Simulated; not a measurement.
# F12Ta2Ag2, r2SCAN: a self-consistent calculation at fixed positions

Program: an electronic-structure code (development build), plane waves with its own PAW datasets. The cell matches entry 1509333 of the Crystallography Open Database, at 0.973 times its volume per atom.

## Input

Lengths are in Å, energies in eV and positions fractional. Keys for the starting density, mixing and convergence are left out.

```yaml
crystal:
  lattice:
    - [4.948812, 0.0, 0.0]
    - [0.0, 4.948812, 0.0]
    - [0.0, 0.0, 9.516473]
  atoms:
    - { symbol: F, position: [0.733, 0.733, 0.0] }
    - { symbol: F, position: [0.267, 0.733, 0.5] }
    - { symbol: F, position: [0.267, 0.267, 0.0] }
    - { symbol: F, position: [0.733, 0.267, 0.5] }
    - { symbol: F, position: [0.812, 0.188, 0.135] }
    - { symbol: F, position: [0.812, 0.812, 0.635] }
    - { symbol: F, position: [0.188, 0.812, 0.135] }
    - { symbol: F, position: [0.188, 0.188, 0.635] }
    - { symbol: F, position: [0.812, 0.812, 0.365] }
    - { symbol: F, position: [0.812, 0.188, 0.865] }
    - { symbol: F, position: [0.188, 0.188, 0.365] }
    - { symbol: F, position: [0.188, 0.812, 0.865] }
    - { symbol: Ta, position: [0.0, 0.0, 0.0] }
    - { symbol: Ta, position: [0.0, 0.0, 0.5] }
    - { symbol: Ag, position: [0.5, 0.5, 0.25] }
    - { symbol: Ag, position: [0.5, 0.5, 0.75] }
kpoints:
  mp_grid: { grid: [4, 4, 2], shift: [0.5, 0.5, 0.5] }
magnetization:
  spin_polarized: false
scf:
  occupations: { method: cold, width: 0.1125 }
  lower_state_search: "off"
hamiltonian:
  pseudopotentials: { kind: paw }
  xc: r2scan
basis:
  ecutwfc: 500
```

## Result

- Free energy: -44825.4568 eV per cell, -2801.5911 eV per atom (its zero depends on the PAW datasets)
- Energy extrapolated to zero smearing: -44825.4568 eV per cell
- Valence electrons: 148
- k-points at the start of the run: 3
- Spin: not polarised

Electrons near each atom are the smooth valence density's integral over a sphere (radii in Å: F 0.96, Ta 1.40, Ag 1.40). The spheres may overlap, only waves up to 11 Å⁻¹ are summed, and the values aren't ionic charges.

| Atom | Electrons |
|---|---|
| F 1 | 6.79 |
| F 2 | 6.79 |
| F 3 | 6.79 |
| F 4 | 6.79 |
| F 5 | 6.82 |
| F 6 | 6.82 |
| F 7 | 6.82 |
| F 8 | 6.82 |
| F 9 | 6.82 |
| F 10 | 6.82 |
| F 11 | 6.82 |
| F 12 | 6.82 |
| Ta 13 | 12.87 |
| Ta 14 | 12.87 |
| Ag 15 | 17.71 |
| Ag 16 | 17.71 |

Long-wave Fourier components of the smooth valence density, as its integral over the cell times exp(-iG·r), in electrons:

| h k l | d, Å | Re | Im |
|---|---|---|---|
| 0 1 0 | 4.949 | 3.51 | 0.00 |
| 1 0 0 | 4.949 | 3.51 | 0.00 |
| 0 0 2 | 4.758 | 5.95 | 0.00 |
| 1 1 0 | 3.499 | 49.7 | 0.00 |
| 1 -1 0 | 3.499 | 49.7 | 0.00 |
| 0 1 2 | 3.430 | 37.3 | 0.00 |
| 0 1 -2 | 3.430 | 37.3 | 0.00 |
| 1 0 2 | 3.430 | 37.3 | 0.00 |
| 1 0 -2 | 3.430 | 37.3 | 0.00 |
| 1 1 1 | 3.284 | 3.27 | 0.00 |
| 1 1 -1 | 3.284 | 3.27 | 0.00 |
| 1 -1 1 | 3.284 | -3.27 | 0.00 |
| 1 -1 -1 | 3.284 | -3.27 | 0.00 |
| 1 1 2 | 2.819 | -13.0 | 0.00 |

This state isn't known to be the ground state.
